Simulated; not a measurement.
# F6Br2, BLYP: a self-consistent calculation at fixed positions

Program: an electronic-structure code (development build), plane waves with its own PAW datasets. The cell is strained, with displaced atoms. It was generated, and needn't be a real material.

## Input

Lengths are in Å, energies in eV and positions fractional. Keys for the starting density, mixing and convergence are left out.

```yaml
crystal:
  lattice:
    - [2.428715, 3.500782, -0.040806]
    - [2.628482, -3.646129, 0.033498]
    - [0.009108, 0.067378, -6.335008]
  atoms:
    - { symbol: F, position: [0.12777, 0.877448, 0.029037] }
    - { symbol: F, position: [0.901336, 0.12622, 0.524866] }
    - { symbol: F, position: [0.552216, 0.458296, 0.77841] }
    - { symbol: F, position: [0.42474, 0.544988, 0.275215] }
    - { symbol: F, position: [0.234096, 0.743202, 0.706053] }
    - { symbol: F, position: [0.748125, 0.231651, 0.182468] }
    - { symbol: Br, position: [0.344831, 0.649466, 0.932814] }
    - { symbol: Br, position: [0.644385, 0.345654, 0.437299] }
kpoints:
  mp_grid: { grid: [5, 4, 3], shift: [0.5, 0.5, 0.5] }
magnetization:
  spin_polarized: false
scf:
  occupations: { method: fermi_dirac, width: 0.1211 }
  lower_state_search: "off"
hamiltonian:
  pseudopotentials: { kind: paw }
  xc: blyp
basis:
  ecutwfc: 420
```

## Result

- Free energy: -10442.0904 eV per cell, -1305.2613 eV per atom (its zero depends on the PAW datasets)
- Energy extrapolated to zero smearing: -10442.0904 eV per cell
- Valence electrons: 56
- k-points at the start of the run: 30
- Spin: not polarised

Electrons near each atom are the smooth valence density's integral over a sphere (radii in Å: F 0.96, Br 1.40). The spheres may overlap, only waves up to 11 Å⁻¹ are summed, and the values aren't ionic charges.

| Atom | Electrons |
|---|---|
| F 1 | 6.80 |
| F 2 | 6.70 |
| F 3 | 6.82 |
| F 4 | 6.73 |
| F 5 | 6.84 |
| F 6 | 6.69 |
| Br 7 | 8.28 |
| Br 8 | 6.93 |

Long-wave Fourier components of the smooth valence density, as its integral over the cell times exp(-iG·r), in electrons:

| h k l | d, Å | Re | Im |
|---|---|---|---|
| 0 0 1 | 6.334 | 0.99 | 0.23 |
| 0 1 0 | 4.238 | -7.26 | -0.01 |
| 1 0 0 | 4.017 | -5.87 | -1.77 |
| 1 -1 0 | 3.568 | -3.62 | 0.95 |
| 0 1 -1 | 3.538 | 8.66 | 9.56 |
| 0 1 1 | 3.507 | -8.14 | 7.40 |
| 1 0 1 | 3.415 | 6.09 | -6.99 |
| 1 0 -1 | 3.370 | -7.76 | -7.56 |
| 0 0 2 | 3.167 | -4.30 | -2.97 |
| 1 -1 1 | 3.138 | 2.17 | -6.36 |
| 1 -1 -1 | 3.081 | -5.20 | -7.04 |
| 0 1 -2 | 2.548 | 14.7 | 6.01 |
| 1 1 0 | 2.526 | 31.8 | 1.04 |
| 0 1 2 | 2.526 | 12.7 | -8.46 |

This state isn't known to be the ground state.
